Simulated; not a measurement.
# Al4B8Fe8, r2SCAN: a self-consistent calculation at fixed positions

Program: an electronic-structure code (development build), plane waves with its own PAW datasets. The cell is strained, with displaced atoms. It was generated, and needn't be a real material.

## Input

Lengths are in Å, energies in eV and positions fractional. Keys for the starting density, mixing and convergence are left out.

```yaml
crystal:
  lattice:
    - [5.728606, -0.110679, -0.088872]
    - [1.536715, -5.752225, -0.30833]
    - [0.087413, -0.297871, -5.92953]
  atoms:
    - { symbol: Al, position: [0.9978, 0.002322, 0.998583] }
    - { symbol: Al, position: [0.002376, 0.999618, 0.497987] }
    - { symbol: Al, position: [0.500079, 0.004896, 0.999736] }
    - { symbol: Al, position: [0.499524, 0.996603, 0.492389] }
    - { symbol: B, position: [0.110388, 0.558021, 0.993514] }
    - { symbol: B, position: [0.112789, 0.558396, 0.502488] }
    - { symbol: B, position: [0.610627, 0.564835, 0.003874] }
    - { symbol: B, position: [0.609973, 0.561491, 0.492922] }
    - { symbol: B, position: [0.38978, 0.442181, 0.995634] }
    - { symbol: B, position: [0.386972, 0.443972, 0.500313] }
    - { symbol: B, position: [0.889391, 0.438387, 0.989161] }
    - { symbol: B, position: [0.896849, 0.440921, 0.495307] }
    - { symbol: Fe, position: [0.178749, 0.29855, 0.248039] }
    - { symbol: Fe, position: [0.174229, 0.298522, 0.749631] }
    - { symbol: Fe, position: [0.673806, 0.295423, 0.250293] }
    - { symbol: Fe, position: [0.675144, 0.29725, 0.745994] }
    - { symbol: Fe, position: [0.321528, 0.704487, 0.24947] }
    - { symbol: Fe, position: [0.318303, 0.702711, 0.74843] }
    - { symbol: Fe, position: [0.826009, 0.70271, 0.250599] }
    - { symbol: Fe, position: [0.819115, 0.699566, 0.75152] }
kpoints:
  mp_grid: { grid: [3, 3, 3], shift: [0.5, 0.5, 0.5] }
magnetization:
  spin_polarized: false
scf:
  occupations: { method: fermi_dirac, width: 0.1114 }
  lower_state_search: "off"
hamiltonian:
  pseudopotentials: { kind: paw }
  xc: r2scan
basis:
  ecutwfc: 500
```

## Result

- Free energy: -39300.2963 eV per cell, -1965.0148 eV per atom (its zero depends on the PAW datasets)
- Energy extrapolated to zero smearing: -39299.8874 eV per cell
- Valence electrons: 164
- k-points at the start of the run: 14
- Spin: not polarised

Electrons near each atom are the smooth valence density's integral over a sphere (radii in Å: Al 1.40, B 1.15, Fe 1.40). The spheres may overlap, only waves up to 11 Å⁻¹ are summed, and the values aren't ionic charges.

| Atom | Electrons |
|---|---|
| Al 1 | 2.29 |
| Al 2 | 2.29 |
| Al 3 | 2.29 |
| Al 4 | 2.29 |
| B 5 | 3.69 |
| B 6 | 3.76 |
| B 7 | 3.63 |
| B 8 | 3.63 |
| B 9 | 3.67 |
| B 10 | 3.72 |
| B 11 | 3.68 |
| B 12 | 3.67 |
| Fe 13 | 16.32 |
| Fe 14 | 16.39 |
| Fe 15 | 16.29 |
| Fe 16 | 16.29 |
| Fe 17 | 16.34 |
| Fe 18 | 16.35 |
| Fe 19 | 16.33 |
| Fe 20 | 16.37 |

Long-wave Fourier components of the smooth valence density, as its integral over the cell times exp(-iG·r), in electrons:

| h k l | d, Å | Re | Im |
|---|---|---|---|
| 0 0 1 | 5.905 | -0.27 | 0.03 |
| 0 1 0 | 5.700 | -44.3 | 0.05 |
| 1 0 0 | 5.506 | 0.17 | -0.53 |
| 1 1 0 | 4.652 | -0.23 | 0.72 |
| 0 1 1 | 4.321 | 0.26 | -0.63 |
| 1 0 1 | 4.032 | 0.01 | 0.31 |
| 1 0 -1 | 4.022 | 0.43 | -0.54 |
| 0 1 -1 | 3.912 | -0.03 | 0.80 |
| 1 1 1 | 3.812 | 0.25 | -0.12 |
| 1 1 -1 | 3.515 | -1.39 | -0.07 |
| 1 -1 0 | 3.507 | -0.59 | -0.26 |
| 1 -1 -1 | 3.097 | 0.86 | 0.37 |
| 0 0 2 | 2.953 | -78.5 | -0.28 |
| 1 -1 1 | 2.940 | 0.07 | -0.14 |

This state isn't known to be the ground state.
